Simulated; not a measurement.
# Br4Sb2, PBE: a self-consistent calculation at fixed positions

Program: an electronic-structure code (development build), plane waves with its own PAW datasets. The cell is a known structure type with other elements put in, at an estimated volume. It was generated, and needn't be a real material.

## Input

Lengths are in Å, energies in eV and positions fractional. Keys for the starting density, mixing and convergence are left out.

```yaml
crystal:
  lattice:
    - [6.690777, 0.0, 0.0]
    - [0.0, 6.982432, 0.0]
    - [0.0, 0.0, 4.412417]
  atoms:
    - { symbol: Br, position: [0.275, 0.325, 0.0] }
    - { symbol: Br, position: [0.725, 0.675, 0.0] }
    - { symbol: Br, position: [0.775, 0.175, 0.5] }
    - { symbol: Br, position: [0.225, 0.825, 0.5] }
    - { symbol: Sb, position: [0.0, 0.0, 0.0] }
    - { symbol: Sb, position: [0.5, 0.5, 0.5] }
kpoints:
  mp_grid: { grid: [3, 3, 4], shift: [0.0, 0.5, 0.5] }
magnetization:
  spin_polarized: false
scf:
  occupations: { method: fermi_dirac }
  lower_state_search: "off"
hamiltonian:
  pseudopotentials: { kind: paw }
  xc: pbe
total_charge: 2
basis:
  ecutwfc: 420
```

## Result

- Free energy: -24112.9936 eV per cell, -4018.8323 eV per atom (its zero depends on the PAW datasets)
- Energy extrapolated to zero smearing: -24112.9934 eV per cell
- Valence electrons: 56
- k-points at the start of the run: 8
- Spin: not polarised

Electrons near each atom are the smooth valence density's integral over a sphere (radii in Å: Br 1.40, Sb 1.40). The spheres may overlap, only waves up to 11 Å⁻¹ are summed, and the values aren't ionic charges.

| Atom | Electrons |
|---|---|
| Br 1 | 5.89 |
| Br 2 | 5.89 |
| Br 3 | 5.89 |
| Br 4 | 5.89 |
| Sb 5 | 12.52 |
| Sb 6 | 12.52 |

Long-wave Fourier components of the smooth valence density, as its integral over the cell times exp(-iG·r), in electrons:

| h k l | d, Å | Re | Im |
|---|---|---|---|
| 1 1 0 | 4.831 | 24.2 | 0.00 |
| 1 -1 0 | 4.831 | 24.2 | 0.00 |
| 0 1 1 | 3.730 | 13.1 | 0.00 |
| 0 1 -1 | 3.730 | 13.1 | 0.00 |
| 1 0 1 | 3.683 | 17.6 | 0.00 |
| 1 0 -1 | 3.683 | 17.6 | 0.00 |
| 0 2 0 | 3.491 | 11.2 | 0.00 |
| 2 0 0 | 3.345 | 6.31 | 0.00 |
| 1 1 1 | 3.258 | -11.4 | 0.00 |
| 1 1 -1 | 3.258 | -11.4 | 0.00 |
| 1 -1 1 | 3.258 | 11.4 | 0.00 |
| 1 -1 -1 | 3.258 | 11.4 | 0.00 |
| 1 2 0 | 3.095 | 9.43 | 0.00 |
| 1 -2 0 | 3.095 | -9.43 | 0.00 |

This state isn't known to be the ground state.
